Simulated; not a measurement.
# Cr2Sb4, r2SCAN: a self-consistent calculation at fixed positions

Program: an electronic-structure code (development build), plane waves with its own PAW datasets. The cell is strained, with displaced atoms. It was generated, and needn't be a real material.

## Input

Lengths are in Å, energies in eV and positions fractional. Keys for the starting density, mixing and convergence are left out.

```yaml
crystal:
  lattice:
    - [6.201158, 0.073749, 0.002125]
    - [0.084104, 6.774327, -0.102129]
    - [0.001154, -0.048607, 3.292327]
  atoms:
    - { symbol: Cr, position: [0.986074, 0.027956, 0.951444] }
    - { symbol: Cr, position: [0.506097, 0.489593, 0.490103] }
    - { symbol: Sb, position: [0.1733, 0.354197, 0.970971] }
    - { symbol: Sb, position: [0.819003, 0.632001, 0.057742] }
    - { symbol: Sb, position: [0.697593, 0.162667, 0.536609] }
    - { symbol: Sb, position: [0.335625, 0.875456, 0.482819] }
kpoints:
  mp_grid: { grid: [3, 3, 6], shift: [0.5, 0.0, 0.5] }
magnetization:
  spin_polarized: false
scf:
  occupations: { method: cold, width: 0.055 }
  lower_state_search: "off"
hamiltonian:
  pseudopotentials: { kind: paw }
  xc: r2scan
basis:
  ecutwfc: 500
```

## Result

- Free energy: -32758.7476 eV per cell, -5459.7913 eV per atom (its zero depends on the PAW datasets)
- Energy extrapolated to zero smearing: -32758.7487 eV per cell
- Valence electrons: 88
- k-points at the start of the run: 27
- Spin: not polarised

Electrons near each atom are the smooth valence density's integral over a sphere (radii in Å: Cr 1.40, Sb 1.40). The spheres may overlap, only waves up to 11 Å⁻¹ are summed, and the values aren't ionic charges.

| Atom | Electrons |
|---|---|
| Cr 1 | 13.37 |
| Cr 2 | 13.30 |
| Sb 3 | 13.17 |
| Sb 4 | 13.11 |
| Sb 5 | 13.29 |
| Sb 6 | 13.04 |

Long-wave Fourier components of the smooth valence density, as the integral over the cell of the density times exp(-iG·r), in electrons:

| h k l | d, Å | Re | Im |
|---|---|---|---|
| 0 1 0 | 6.771 | -0.88 | -5.79 |
| 1 0 0 | 6.200 | 0.58 | 3.01 |
| 1 1 0 | 4.629 | 10.9 | -4.57 |
| 1 -1 0 | 4.518 | 9.52 | 1.30 |
| 0 2 0 | 3.385 | 11.7 | -1.45 |
| 0 0 1 | 3.291 | -0.90 | 1.89 |
| 2 0 0 | 3.100 | -3.76 | 2.79 |
| 1 2 0 | 3.002 | 30.3 | -7.65 |
| 0 1 -1 | 2.995 | -9.96 | -5.51 |
| 1 -2 0 | 2.941 | -31.0 | 4.79 |
| 0 1 1 | 2.926 | 2.97 | 4.22 |
| 1 0 1 | 2.909 | 33.7 | 2.21 |
| 1 0 -1 | 2.905 | 31.1 | -3.01 |
| 2 1 0 | 2.845 | -19.6 | 5.26 |

This state isn't known to be the ground state. Spin polarisation was switched off, and a magnetic state may lie much lower.
